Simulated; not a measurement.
# Nb2Si2Pr2, r2SCAN: a self-consistent calculation at fixed positions

Program: an electronic-structure code (development build), plane waves with its own PAW datasets. The cell is a known structure type with other elements put in, then strained and with its atoms displaced. It was generated, and needn't be a real material.

## Input

Lengths are in Å, energies in eV and positions fractional. Keys for the starting density, mixing and convergence are left out.

```yaml
crystal:
  lattice:
    - [4.182724, -0.101943, -0.048214]
    - [-0.101943, 4.054922, 0.067879]
    - [-0.090744, 0.127755, 7.856681]
  atoms:
    - { symbol: Nb, position: [0.75219, 0.236815, 0.981298] }
    - { symbol: Nb, position: [0.254076, 0.73387, 0.997642] }
    - { symbol: Si, position: [0.252566, 0.23654, 0.232132] }
    - { symbol: Si, position: [0.747216, 0.774048, 0.769067] }
    - { symbol: Pr, position: [0.250718, 0.252508, 0.649721] }
    - { symbol: Pr, position: [0.76488, 0.767451, 0.355867] }
kpoints:
  mp_grid: { grid: [4, 5, 3], shift: [0.5, 0.5, 0.0] }
magnetization:
  spin_polarized: false
scf:
  occupations: { method: fermi_dirac }
  lower_state_search: standard
hamiltonian:
  pseudopotentials: { kind: paw }
  xc: r2scan
basis:
  ecutwfc: 500
```

## Result

- Free energy: -24303.3298 eV per cell, -4050.5550 eV per atom (its zero depends on the PAW datasets)
- Energy extrapolated to zero smearing: -24302.9895 eV per cell
- Valence electrons: 60
- k-points at the start of the run: 30
- Spin: not polarised

Electrons near each atom are the smooth valence density's integral over a sphere (radii in Å: Nb 1.40, Si 1.40, Pr 1.40). The spheres may overlap, only waves up to 11 Å⁻¹ are summed, and the values aren't ionic charges.

| Atom | Electrons |
|---|---|
| Nb 1 | 11.37 |
| Nb 2 | 11.33 |
| Si 3 | 3.44 |
| Si 4 | 3.58 |
| Pr 5 | 10.43 |
| Pr 6 | 10.41 |

Long-wave Fourier components of the smooth valence density, as its integral over the cell times exp(-iG·r), in electrons:

| h k l | d, Å | Re | Im |
|---|---|---|---|
| 0 0 1 | 7.852 | 10.5 | 1.80 |
| 1 0 0 | 4.178 | 0.53 | -0.03 |
| 0 1 0 | 4.050 | 1.13 | -0.09 |
| 0 0 2 | 3.926 | 9.03 | 2.49 |
| 1 0 -1 | 3.722 | -7.56 | 0.34 |
| 1 0 1 | 3.655 | 6.48 | -0.77 |
| 0 1 1 | 3.647 | 8.14 | -0.65 |
| 0 1 -1 | 3.553 | -9.06 | 0.39 |
| 1 -1 0 | 2.982 | -0.16 | 1.74 |
| 1 0 -2 | 2.893 | 11.6 | -0.32 |
| 0 1 2 | 2.865 | -9.42 | 1.32 |
| 1 1 0 | 2.839 | 0.66 | 2.10 |
| 1 0 2 | 2.830 | -11.5 | 0.69 |
| 1 -1 -1 | 2.825 | -18.0 | 2.07 |

This state isn't known to be the ground state.
